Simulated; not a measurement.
# Mo6Sn2, PBEsol with spin-orbit coupling: a self-consistent calculation at fixed positions

Program: an electronic-structure code (development build), plane waves with its own PAW datasets. The cell matches entry 1521796 of the Crystallography Open Database, at 0.979 times its volume per atom.

## Input

Lengths are in Å, energies in eV and positions fractional. Keys for the starting density, mixing and convergence are left out.

```yaml
crystal:
  lattice:
    - [5.05723965, 0.0, 0.0]
    - [0.0, 5.05723965, 0.0]
    - [0.0, 0.0, 5.05723965]
  atoms:
    - { symbol: Mo, position: [0.25, 0.0, 0.5], spin: 2, spin_axis: [0.0, 0.0, 1.0] }
    - { symbol: Mo, position: [0.5, 0.75, 0.0], spin: 2, spin_axis: [0.0, 0.0, 1.0] }
    - { symbol: Mo, position: [0.75, 0.0, 0.5], spin: 2, spin_axis: [0.0, 0.0, 1.0] }
    - { symbol: Mo, position: [0.5, 0.25, 0.0], spin: 2, spin_axis: [0.0, 0.0, 1.0] }
    - { symbol: Mo, position: [0.0, 0.5, 0.75], spin: 2, spin_axis: [0.0, 0.0, 1.0] }
    - { symbol: Mo, position: [0.0, 0.5, 0.25], spin: 2, spin_axis: [0.0, 0.0, 1.0] }
    - { symbol: Sn, position: [0.0, 0.0, 0.0] }
    - { symbol: Sn, position: [0.5, 0.5, 0.5] }
kpoints:
  mp_grid: { grid: [4, 4, 4], shift: [0.0, 0.0, 0.0] }
magnetization:
  noncollinear: true
  spin_orbit: true
scf:
  occupations: { method: fermi_dirac, width: 0.0386 }
hamiltonian:
  pseudopotentials: { kind: paw_fr }
  xc: pbesol
basis:
  ecutwfc: 420
```

## Result

- Free energy: -41295.2208 eV per cell, -5161.9026 eV per atom (its zero depends on the PAW datasets)
- Energy extrapolated to zero smearing: -41295.1965 eV per cell
- Valence electrons: 112
- k-points at the start of the run: 18
- Spin: spinor wavefunctions, with every site's spin moment under 0.01 μB

Electrons near each atom are the smooth valence density's integral over a sphere (radii in Å: Mo 1.40, Sn 1.40). The spheres may overlap, only waves up to 11 Å⁻¹ are summed, and the values aren't ionic charges.

| Atom | Electrons |
|---|---|
| Mo 1 | 12.85 |
| Mo 2 | 12.85 |
| Mo 3 | 12.85 |
| Mo 4 | 12.85 |
| Mo 5 | 12.85 |
| Mo 6 | 12.85 |
| Sn 7 | 12.78 |
| Sn 8 | 12.78 |

Long-wave Fourier components of the smooth valence density, as its integral over the cell times exp(-iG·r), in electrons:

| h k l | d, Å | Re | Im |
|---|---|---|---|
| 0 1 1 | 3.576 | 0.52 | 0.00 |
| 0 1 -1 | 3.576 | 0.52 | 0.00 |
| 1 0 1 | 3.576 | 0.52 | 0.00 |
| 1 0 -1 | 3.576 | 0.52 | 0.00 |
| 1 1 0 | 3.576 | 0.52 | 0.00 |
| 1 -1 0 | 3.576 | 0.52 | 0.00 |
| 0 0 2 | 2.529 | 26.5 | 0.00 |
| 0 2 0 | 2.529 | 26.5 | 0.00 |
| 2 0 0 | 2.529 | 26.5 | 0.00 |
| 0 1 2 | 2.262 | 21.2 | 0.00 |
| 0 1 -2 | 2.262 | 21.2 | 0.00 |
| 0 2 1 | 2.262 | -21.2 | 0.00 |
| 0 2 -1 | 2.262 | -21.2 | 0.00 |
| 1 0 2 | 2.262 | -21.2 | 0.00 |

This state isn't known to be the ground state.
